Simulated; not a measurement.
# Au2Lu2, PBE: a self-consistent calculation at fixed positions

Program: an electronic-structure code (development build), plane waves with its own PAW datasets. The cell is strained, with displaced atoms. It was generated, and needn't be a real material.

## Input

Lengths are in Å, energies in eV and positions fractional. Keys for the starting density, mixing and convergence are left out.

```yaml
crystal:
  lattice:
    - [3.423632, -0.034407, -3.355333]
    - [-0.028333, 3.382274, 0.006073]
    - [3.451669, -0.02226, 3.38337]
  atoms:
    - { symbol: Au, position: [0.980136, 0.980113, 0.993935] }
    - { symbol: Au, position: [0.527133, 0.068659, 0.518199] }
    - { symbol: Lu, position: [0.982106, 0.462761, 0.486385] }
    - { symbol: Lu, position: [0.472919, 0.443136, 0.963963] }
kpoints:
  mp_grid: { grid: [4, 5, 4], shift: [0.0, 0.0, 0.0] }
magnetization:
  spin_polarized: false
scf:
  occupations: { method: fermi_dirac }
  lower_state_search: "off"
hamiltonian:
  pseudopotentials: { kind: paw }
  xc: pbe
basis:
  ecutwfc: 420
```

## Result

- Free energy: -55765.7409 eV per cell, -13941.4352 eV per atom (its zero depends on the PAW datasets)
- Energy extrapolated to zero smearing: -55765.7108 eV per cell
- Valence electrons: 88
- k-points at the start of the run: 42
- Spin: not polarised

Electrons near each atom are the smooth valence density's integral over a sphere (radii in Å: Au 1.40, Lu 1.40). The spheres may overlap, only waves up to 11 Å⁻¹ are summed, and the values aren't ionic charges.

| Atom | Electrons |
|---|---|
| Au 1 | 18.04 |
| Au 2 | 18.16 |
| Lu 3 | 23.10 |
| Lu 4 | 23.13 |

Long-wave Fourier components of the smooth valence density, as its integral over the cell times exp(-iG·r), in electrons:

| h k l | d, Å | Re | Im |
|---|---|---|---|
| 0 0 1 | 4.832 | -0.37 | 5.33 |
| 1 0 0 | 4.792 | 0.28 | 3.38 |
| 1 0 1 | 3.437 | -9.75 | -12.4 |
| 0 1 0 | 3.382 | -10.5 | -14.5 |
| 1 0 -1 | 3.369 | -10.9 | 0.94 |
| 0 1 -1 | 2.783 | 0.48 | 4.66 |
| 1 -1 0 | 2.782 | 0.23 | -3.95 |
| 0 1 1 | 2.759 | 3.34 | 3.53 |
| 1 1 0 | 2.745 | 0.36 | 11.4 |
| 1 -1 1 | 2.431 | 48.3 | 1.76 |
| 0 0 2 | 2.416 | 46.2 | 7.60 |
| 2 0 0 | 2.396 | 45.8 | 7.39 |
| 1 -1 -1 | 2.391 | 45.5 | -5.92 |
| 1 1 1 | 2.391 | 39.7 | 12.8 |

This state isn't known to be the ground state.
